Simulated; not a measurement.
# In2N2, PBE: a self-consistent calculation at fixed positions

Program: an electronic-structure code (development build), plane waves with its own PAW datasets. The cell is strained, with displaced atoms. It was generated, and needn't be a real material.

## Input

Lengths are in Å, energies in eV and positions fractional. Keys for the starting density, mixing and convergence are left out.

```yaml
crystal:
  lattice:
    - [3.550418, -0.100337, 0.022544]
    - [-1.862103, 3.107139, -0.103067]
    - [0.036327, -0.1708, 5.720481]
  atoms:
    - { symbol: In, position: [0.332639, 0.660589, 0.99942] }
    - { symbol: In, position: [0.676825, 0.335712, 0.501746] }
    - { symbol: "N", position: [0.357377, 0.688119, 0.38928] }
    - { symbol: "N", position: [0.649488, 0.331942, 0.878138] }
kpoints:
  mp_grid: { grid: [6, 6, 3], shift: [0.5, 0.0, 0.5] }
magnetization:
  spin_polarized: false
scf:
  occupations: { method: fermi_dirac }
  lower_state_search: "off"
hamiltonian:
  pseudopotentials: { kind: paw }
  xc: pbe
basis:
  ecutwfc: 420
```

## Result

- Free energy: -11963.0438 eV per cell, -2990.7609 eV per atom (its zero depends on the PAW datasets)
- Energy extrapolated to zero smearing: -11963.0436 eV per cell
- Valence electrons: 36
- k-points at the start of the run: 54
- Spin: not polarised

Electrons near each atom are the smooth valence density's integral over a sphere (radii in Å: In 1.40, N 1.02). The spheres may overlap, only waves up to 11 Å⁻¹ are summed, and the values aren't ionic charges.

| Atom | Electrons |
|---|---|
| In 1 | 11.69 |
| In 2 | 11.79 |
| N 3 | 4.86 |
| N 4 | 4.86 |

Long-wave Fourier components of the smooth valence density, as the integral over the cell of the density times exp(-iG·r), in electrons:

| h k l | d, Å | Re | Im |
|---|---|---|---|
| 0 0 1 | 5.713 | -0.22 | 0.40 |
| 1 -1 0 | 3.143 | -11.2 | 0.17 |
| 0 1 0 | 3.049 | -11.1 | 0.12 |
| 1 0 0 | 2.993 | -11.4 | 0.30 |
| 0 0 2 | 2.856 | 15.2 | 6.57 |
| 1 -1 1 | 2.801 | 4.73 | 7.88 |
| 0 1 -1 | 2.759 | -4.27 | 7.96 |
| 1 -1 -1 | 2.709 | -3.12 | 7.61 |
| 1 0 -1 | 2.674 | 3.18 | -8.23 |
| 1 0 1 | 2.629 | -3.49 | -8.25 |
| 0 1 1 | 2.626 | 3.39 | 6.94 |
| 1 -1 2 | 2.157 | -5.67 | -1.51 |
| 0 1 -2 | 2.149 | -5.55 | 2.18 |
| 1 0 -2 | 2.088 | -5.17 | 2.49 |

This state isn't known to be the ground state.
